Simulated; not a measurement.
# CdNi3N, LDA with spin-orbit coupling: a self-consistent calculation at fixed positions

Program: an electronic-structure code (development build), plane waves with its own PAW datasets. The cell is strained, with displaced atoms. It was generated, and needn't be a real material.

## Input

Lengths are in Å, energies in eV and positions fractional. Keys for the starting density, mixing and convergence are left out.

```yaml
crystal:
  lattice:
    - [3.737998, 0.000725, 0.007292]
    - [0.000725, 3.792109, -0.011351]
    - [0.007292, -0.011351, 3.76161]
  atoms:
    - { symbol: Cd, position: [0.996855, 0.000411, 0.974206] }
    - { symbol: Ni, position: [0.002165, 0.479531, 0.52938] }
    - { symbol: Ni, position: [0.500131, 0.992248, 0.515495] }
    - { symbol: Ni, position: [0.472768, 0.489306, 0.985436] }
    - { symbol: "N", position: [0.523639, 0.510062, 0.517174] }
kpoints:
  mp_grid: { grid: [5, 5, 5], shift: [0.0, 0.5, 0.0] }
magnetization:
  noncollinear: true
  spin_orbit: true
scf:
  occupations: { method: fermi_dirac }
hamiltonian:
  pseudopotentials: { kind: paw_fr }
  xc: lda
basis:
  ecutwfc: 420
```

## Result

- Free energy: -25815.9439 eV per cell, -5163.1888 eV per atom (its zero depends on the PAW datasets)
- Energy extrapolated to zero smearing: -25815.8945 eV per cell
- Valence electrons: 79
- k-points at the start of the run: 63
- Spin: spinor wavefunctions, with every site's spin moment under 0.01 μB

Electrons near each atom are the smooth valence density's integral over a sphere (radii in Å: Cd 1.40, Ni 1.38, N 1.02). The spheres may overlap, only waves up to 11 Å⁻¹ are summed, and the values aren't ionic charges.

| Atom | Electrons |
|---|---|
| Cd 1 | 19.13 |
| Ni 2 | 18.50 |
| Ni 3 | 18.40 |
| Ni 4 | 18.45 |
| N 5 | 5.21 |

Long-wave Fourier components of the smooth valence density, as its integral over the cell times exp(-iG·r), in electrons:

| h k l | d, Å | Re | Im |
|---|---|---|---|
| 0 1 0 | 3.792 | -3.25 | -2.00 |
| 0 0 1 | 3.761 | -3.32 | 8.47 |
| 1 0 0 | 3.738 | -3.15 | -1.87 |
| 0 1 -1 | 2.679 | 1.79 | 0.49 |
| 1 1 0 | 2.663 | 2.08 | 0.49 |
| 0 1 1 | 2.663 | 2.37 | -0.69 |
| 1 -1 0 | 2.662 | 2.47 | 3.81 |
| 1 0 1 | 2.657 | 2.74 | -0.61 |
| 1 0 -1 | 2.646 | 2.42 | -3.85 |
| 1 -1 1 | 2.180 | 40.4 | -0.74 |
| 1 1 -1 | 2.175 | 40.5 | 5.37 |
| 1 1 1 | 2.172 | 40.6 | 4.86 |
| 1 -1 -1 | 2.166 | 41.1 | -0.32 |
| 0 2 0 | 1.896 | 40.0 | 4.58 |

This state isn't known to be the ground state.
